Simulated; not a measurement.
# Cr2Cl4, a composed functional: a self-consistent calculation at fixed positions

Program: an electronic-structure code (development build), plane waves with its own PAW datasets. The cell is a slab in vacuum. It was generated, and needn't be a real material.

## Input

Lengths are in Å, energies in eV and positions fractional. Keys for the starting density, mixing and convergence are left out.

```yaml
crystal:
  lattice:
    - [6.130279, 0.0, 0.0]
    - [0.43408, -6.904648, 0.0]
    - [0.0, 0.0, 16.339226]
  atoms:
    - { symbol: Cr, position: [0.003159, 0.013507, 0.159116] }
    - { symbol: Cr, position: [0.506111, 0.491075, 0.0525] }
    - { symbol: Cl, position: [0.286413, 0.374451, 0.160606] }
    - { symbol: Cl, position: [0.743299, 0.649833, 0.157599] }
    - { symbol: Cl, position: [0.232183, 0.859999, 0.052718] }
    - { symbol: Cl, position: [0.769882, 0.149927, 0.054242] }
kpoints:
  mp_grid: { grid: [3, 3, 1], shift: [0.0, 0.5, 0.0] }
magnetization:
  spin_polarized: false
scf:
  occupations: { method: fermi_dirac, width: 0.1297 }
  lower_state_search: "off"
hamiltonian:
  pseudopotentials: { kind: paw }
  xc: { exchange: r2scan, correlation: pbe }
basis:
  ecutwfc: 500
```

## Result

- Free energy: -11096.0511 eV per cell, -1849.3418 eV per atom (its zero depends on the PAW datasets)
- Energy extrapolated to zero smearing: -11095.9614 eV per cell
- Valence electrons: 56
- k-points at the start of the run: 5
- Spin: not polarised

Electrons near each atom are the smooth valence density's integral over a sphere (radii in Å: Cr 1.40, Cl 1.28). The spheres may overlap, only waves up to 11 Å⁻¹ are summed, and the values aren't ionic charges.

| Atom | Electrons |
|---|---|
| Cr 1 | 12.62 |
| Cr 2 | 12.60 |
| Cl 3 | 6.19 |
| Cl 4 | 6.17 |
| Cl 5 | 6.19 |
| Cl 6 | 6.21 |

Long-wave Fourier components of the smooth valence density, as the integral over the cell of the density times exp(-iG·r), in electrons:

| h k l | d, Å | Re | Im |
|---|---|---|---|
| 0 0 1 | 16.339 | 40.8 | -32.1 |
| 0 0 2 | 8.170 | 9.62 | -39.7 |
| 0 1 0 | 6.905 | -0.48 | -1.31 |
| 0 1 1 | 6.360 | -2.71 | -2.84 |
| 0 1 -1 | 6.360 | -1.29 | 0.87 |
| 1 0 0 | 6.118 | -0.21 | 0.38 |
| 1 0 1 | 5.730 | -4.14 | -4.66 |
| 1 0 -1 | 5.730 | -4.33 | 5.53 |
| 0 0 3 | 5.446 | -10.7 | -23.4 |
| 0 1 2 | 5.274 | -6.12 | -1.32 |
| 0 1 -2 | 5.274 | -4.31 | 0.66 |
| 1 0 2 | 4.897 | -11.5 | -2.33 |
| 1 0 -2 | 4.897 | -12.2 | 3.24 |
| 1 1 0 | 4.729 | 24.6 | -0.11 |

This state isn't known to be the ground state. Spin polarisation was switched off, and a magnetic state may lie much lower.
